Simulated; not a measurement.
# Hg4O4, r2SCAN: a self-consistent calculation at fixed positions

Program: an electronic-structure code (development build), plane waves with its own PAW datasets. The cell matches entry 9012530 of the Crystallography Open Database, at 1.005 times its volume per atom.

## Input

Lengths are in Å, energies in eV and positions fractional. Keys for the starting density, mixing and convergence are left out.

```yaml
crystal:
  lattice:
    - [6.62314929, 0.0, 0.0]
    - [0.0, 5.52935665, 0.0]
    - [0.0, 0.0, 3.52735857]
  atoms:
    - { symbol: Hg, position: [0.1136, 0.25, 0.2456] }
    - { symbol: Hg, position: [0.3864, 0.75, 0.7456] }
    - { symbol: Hg, position: [0.6136, 0.25, 0.2544] }
    - { symbol: Hg, position: [0.8864, 0.75, 0.7544] }
    - { symbol: O, position: [0.3592, 0.25, 0.5955] }
    - { symbol: O, position: [0.1408, 0.75, 0.0955] }
    - { symbol: O, position: [0.8592, 0.25, 0.9045] }
    - { symbol: O, position: [0.6408, 0.75, 0.4045] }
kpoints:
  mp_grid: { grid: [3, 3, 5], shift: [0.0, 0.5, 0.5] }
magnetization:
  spin_polarized: false
scf:
  occupations: { method: fermi_dirac }
  lower_state_search: "off"
hamiltonian:
  pseudopotentials: { kind: paw }
  xc: r2scan
basis:
  ecutwfc: 500
```

## Result

- Free energy: -57578.3935 eV per cell, -7197.2992 eV per atom (its zero depends on the PAW datasets)
- Energy extrapolated to zero smearing: -57578.3933 eV per cell
- Valence electrons: 104
- k-points at the start of the run: 12
- Spin: not polarised

Electrons near each atom are the smooth valence density's integral over a sphere (radii in Å: Hg 1.40, O 0.95). The spheres may overlap, only waves up to 11 Å⁻¹ are summed, and the values aren't ionic charges.

| Atom | Electrons |
|---|---|
| Hg 1 | 18.64 |
| Hg 2 | 18.64 |
| Hg 3 | 18.64 |
| Hg 4 | 18.64 |
| O 5 | 5.60 |
| O 6 | 5.60 |
| O 7 | 5.60 |
| O 8 | 5.60 |

Long-wave Fourier components of the smooth valence density, as its integral over the cell times exp(-iG·r), in electrons:

| h k l | d, Å | Re | Im |
|---|---|---|---|
| 2 0 0 | 3.312 | 3.93 | 0.00 |
| 1 0 1 | 3.113 | 10.6 | 0.00 |
| 1 0 -1 | 3.113 | 10.6 | 0.00 |
| 0 1 1 | 2.974 | -39.4 | 0.00 |
| 0 1 -1 | 2.974 | 39.4 | 0.00 |
| 2 1 0 | 2.841 | -30.3 | 0.00 |
| 2 -1 0 | 2.841 | 30.3 | 0.00 |
| 0 2 0 | 2.765 | -63.0 | 0.00 |
| 1 1 1 | 2.713 | 9.66 | 0.00 |
| 1 1 -1 | 2.713 | 9.66 | 0.00 |
| 1 -1 1 | 2.713 | -9.66 | 0.00 |
| 1 -1 -1 | 2.713 | -9.66 | 0.00 |
| 2 0 1 | 2.414 | -48.6 | 0.00 |
| 2 0 -1 | 2.414 | 48.6 | 0.00 |

This state isn't known to be the ground state.
